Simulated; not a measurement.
# Cd2H2O8, PBE: a self-consistent calculation at fixed positions

Program: an electronic-structure code (development build), plane waves with its own PAW datasets. The cell is a known structure type with other elements put in, then strained and with its atoms displaced. It was generated, and needn't be a real material.

## Input

Lengths are in Å, energies in eV and positions fractional. Keys for the starting density, mixing and convergence are left out.

```yaml
crystal:
  lattice:
    - [3.023112, 4.280656, 0.049067]
    - [3.131067, -4.354107, -0.079982]
    - [0.033571, -0.095344, -6.3826]
  atoms:
    - { symbol: Cd, position: [0.06235, 0.020051, 0.006866] }
    - { symbol: Cd, position: [0.004999, 0.984899, 0.491038] }
    - { symbol: H, position: [0.328389, 0.626258, 0.744358] }
    - { symbol: H, position: [0.658577, 0.382559, 0.239093] }
    - { symbol: O, position: [0.268765, 0.753185, 0.969196] }
    - { symbol: O, position: [0.813244, 0.247603, 0.439372] }
    - { symbol: O, position: [0.777048, 0.292417, 0.03527] }
    - { symbol: O, position: [0.22785, 0.74899, 0.525487] }
    - { symbol: O, position: [0.214145, 0.244432, 0.768915] }
    - { symbol: O, position: [0.7564, 0.699596, 0.267324] }
    - { symbol: O, position: [0.27389, 0.241439, 0.224452] }
    - { symbol: O, position: [0.728641, 0.776321, 0.759854] }
kpoints:
  mp_grid: { grid: [4, 4, 3], shift: [0.0, 0.5, 0.5] }
magnetization:
  spin_polarized: false
scf:
  occupations: { method: fermi_dirac }
  lower_state_search: "off"
hamiltonian:
  pseudopotentials: { kind: paw }
  xc: pbe
basis:
  ecutwfc: 420
```

## Result

- Free energy: -21047.4245 eV per cell, -1753.9520 eV per atom (its zero depends on the PAW datasets)
- Energy extrapolated to zero smearing: -21047.0239 eV per cell
- Valence electrons: 90
- k-points at the start of the run: 24
- Spin: not polarised

Electrons near each atom are the smooth valence density's integral over a sphere (radii in Å: Cd 1.40, H 0.66, O 0.95). The spheres may overlap, only waves up to 11 Å⁻¹ are summed, and the values aren't ionic charges.

| Atom | Electrons |
|---|---|
| Cd 1 | 19.13 |
| Cd 2 | 19.00 |
| H 3 | 0.35 |
| H 4 | 0.39 |
| O 5 | 5.26 |
| O 6 | 5.28 |
| O 7 | 5.18 |
| O 8 | 5.31 |
| O 9 | 5.41 |
| O 10 | 5.29 |
| O 11 | 5.39 |
| O 12 | 5.24 |

Long-wave Fourier components of the smooth valence density, as its integral over the cell times exp(-iG·r), in electrons:

| h k l | d, Å | Re | Im |
|---|---|---|---|
| 0 0 1 | 6.380 | 1.55 | -3.05 |
| 0 1 0 | 5.068 | 30.9 | -0.63 |
| 1 0 0 | 4.953 | 34.4 | -7.26 |
| 1 -1 0 | 4.315 | 30.7 | -5.18 |
| 0 1 1 | 4.019 | -6.62 | -4.10 |
| 1 0 -1 | 3.930 | -8.61 | -5.06 |
| 0 1 -1 | 3.920 | 4.53 | -6.16 |
| 1 0 1 | 3.895 | 1.71 | -7.71 |
| 1 -1 -1 | 3.625 | 5.77 | -2.60 |
| 1 -1 1 | 3.526 | -5.28 | -3.33 |
| 0 0 2 | 3.190 | 24.6 | 2.89 |
| 1 1 0 | 3.076 | 25.5 | -11.1 |
| 1 1 1 | 2.782 | -3.72 | -10.4 |
| 1 1 -1 | 2.760 | -1.35 | -6.32 |

This state isn't known to be the ground state.
